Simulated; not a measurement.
# Lu2Si2F8, a composed functional: a self-consistent calculation at fixed positions

Program: an electronic-structure code (development build), plane waves with its own PAW datasets. The cell is a slab in vacuum. It was generated, and needn't be a real material.

## Input

Lengths are in Å, energies in eV and positions fractional. Keys for the starting density, mixing and convergence are left out.

```yaml
crystal:
  lattice:
    - [3.800305, 0.0, 0.0]
    - [-0.005595, -5.101359, 0.0]
    - [0.0, 0.0, 22.82663439]
  atoms:
    - { symbol: Lu, position: [0.694146, 0.029322, 0.60361595] }
    - { symbol: Lu, position: [0.698563, 0.469132, 0.40365805] }
    - { symbol: Si, position: [0.253271, 0.479937, 0.55499696] }
    - { symbol: Si, position: [0.217717, 0.930321, 0.44724151] }
    - { symbol: F, position: [0.213741, 0.767436, 0.60693127] }
    - { symbol: F, position: [0.266116, 0.223147, 0.39584078] }
    - { symbol: F, position: [0.226997, 0.6153, 0.47814168] }
    - { symbol: F, position: [0.240281, 0.134535, 0.52379892] }
    - { symbol: F, position: [0.207786, 0.299892, 0.62762798] }
    - { symbol: F, position: [0.226136, 0.727894, 0.37237202] }
    - { symbol: F, position: [0.746624, 0.461584, 0.55258736] }
    - { symbol: F, position: [0.726226, 0.946759, 0.44827235] }
kpoints:
  mp_grid: { grid: [5, 4, 1], shift: [0.0, 0.0, 0.0] }
magnetization:
  spin_polarized: false
scf:
  occupations: { method: fermi_dirac }
  lower_state_search: "off"
hamiltonian:
  pseudopotentials: { kind: paw }
  xc: { exchange: pbe, correlation: lyp }
efield:
  axis: 3
  dipole_correction: true
  amplitude: 0.143
basis:
  ecutwfc: 420
```

## Result

- Free energy: -37191.0564 eV per cell, -3099.2547 eV per atom (its zero depends on the PAW datasets)
- Energy extrapolated to zero smearing: -37190.9607 eV per cell
- Valence electrons: 114
- k-points at the start of the run: 11
- Spin: not polarised

Electrons near each atom are the smooth valence density's integral over a sphere (radii in Å: Lu 1.40, Si 1.40, F 0.96). The spheres may overlap, only waves up to 11 Å⁻¹ are summed, and the values aren't ionic charges.

| Atom | Electrons |
|---|---|
| Lu 1 | 22.76 |
| Lu 2 | 22.86 |
| Si 3 | 4.64 |
| Si 4 | 4.67 |
| F 5 | 6.77 |
| F 6 | 6.79 |
| F 7 | 6.86 |
| F 8 | 6.78 |
| F 9 | 6.74 |
| F 10 | 6.71 |
| F 11 | 6.80 |
| F 12 | 6.79 |

Long-wave Fourier components of the smooth valence density, as its integral over the cell times exp(-iG·r), in electrons:

| h k l | d, Å | Re | Im |
|---|---|---|---|
| 0 0 1 | 22.827 | -95.0 | 1.15 |
| 0 0 2 | 11.413 | 47.3 | -1.02 |
| 0 0 3 | 7.609 | 6.68 | -0.74 |
| 0 0 4 | 5.707 | -44.1 | 3.22 |
| 0 1 0 | 5.101 | -1.95 | -6.97 |
| 0 1 1 | 4.979 | 6.03 | 24.9 |
| 0 1 -1 | 4.979 | -2.13 | -13.6 |
| 0 1 2 | 4.657 | -7.42 | -31.9 |
| 0 1 -2 | 4.657 | 3.61 | 27.6 |
| 0 0 5 | 4.565 | 52.9 | -4.87 |
| 0 1 3 | 4.237 | 5.64 | 24.9 |
| 0 1 -3 | 4.237 | -2.23 | -29.0 |
| 0 0 6 | 3.804 | -35.7 | 4.45 |
| 0 1 4 | 3.803 | -2.82 | -7.12 |

This state isn't known to be the ground state.
